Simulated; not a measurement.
# TiRb2F6, a composed functional: a self-consistent calculation at fixed positions

Program: an electronic-structure code (development build), plane waves with its own PAW datasets. The cell is a known structure type with other elements put in, at an estimated volume. It was generated, and needn't be a real material.

## Input

Lengths are in Å, energies in eV and positions fractional. Keys for the starting density, mixing and convergence are left out.

```yaml
crystal:
  lattice:
    - [6.328336, 0.0, 0.0]
    - [-3.164168, 5.480504, 0.0]
    - [0.0, 0.0, 5.096893]
  atoms:
    - { symbol: Ti, position: [0.0, 0.0, 0.0] }
    - { symbol: Rb, position: [0.6667, 0.3333, 0.3072] }
    - { symbol: Rb, position: [0.3333, 0.6667, 0.6928] }
    - { symbol: F, position: [0.144, 0.856, 0.2083] }
    - { symbol: F, position: [0.144, 0.288, 0.2083] }
    - { symbol: F, position: [0.712, 0.856, 0.2083] }
    - { symbol: F, position: [0.856, 0.144, 0.7917] }
    - { symbol: F, position: [0.288, 0.144, 0.7917] }
    - { symbol: F, position: [0.856, 0.712, 0.7917] }
kpoints:
  mp_grid: { grid: [2, 2, 3], shift: [0, 0, 0] }
magnetization:
  spin_polarized: false
scf:
  occupations: { method: methfessel_paxton, width: 0.1378 }
hamiltonian:
  pseudopotentials: { kind: paw }
  xc:
    exchange: pbe
    correlation: pbe
    exx: { coeff: 0.13, omega: 0.203 }
basis:
  ecutwfc: 420
```

## Result

The hybrid ran on the mesh above. Its free energy and density were then corrected to a 4×4×4 mesh, by adding the change that a PBE run showed between the two meshes.

- Free energy: -13898.8377 eV per cell, -1544.3153 eV per atom (its zero depends on the PAW datasets)
- Valence electrons: 72
- k-points at the start of the run: 6
- Spin: not polarised

Electrons near each atom are the smooth valence density's integral over a sphere (radii in Å: Ti 1.40, Rb 1.40, F 0.96). The spheres may overlap, only waves up to 11 Å⁻¹ are summed, and the values aren't ionic charges.

| Atom | Electrons |
|---|---|
| Ti 1 | 12.04 |
| Rb 2 | 7.43 |
| Rb 3 | 7.43 |
| F 4 | 6.72 |
| F 5 | 6.72 |
| F 6 | 6.72 |
| F 7 | 6.72 |
| F 8 | 6.72 |
| F 9 | 6.72 |

Long-wave Fourier components of the smooth valence density, as its integral over the cell times exp(-iG·r), in electrons:

| h k l | d, Å | Re | Im |
|---|---|---|---|
| 1 0 0 | 5.481 | 16.2 | 0.00 |
| 0 1 0 | 5.481 | 16.2 | 0.00 |
| 1 -1 0 | 5.481 | 16.2 | 0.00 |
| 0 0 1 | 5.097 | 15.0 | 0.00 |
| 1 0 1 | 3.732 | 14.5 | 0.00 |
| 1 0 -1 | 3.732 | 11.6 | 0.00 |
| 0 1 1 | 3.732 | 11.6 | 0.00 |
| 0 1 -1 | 3.732 | 14.5 | 0.00 |
| 1 -1 1 | 3.732 | 11.6 | 0.00 |
| 1 -1 -1 | 3.732 | 14.5 | 0.00 |
| 1 1 0 | 3.164 | 6.88 | 0.00 |
| 2 -1 0 | 3.164 | 6.88 | 0.00 |
| 1 -2 0 | 3.164 | 6.88 | 0.00 |
| 2 0 0 | 2.740 | -11.4 | 0.00 |

This state isn't known to be the ground state.
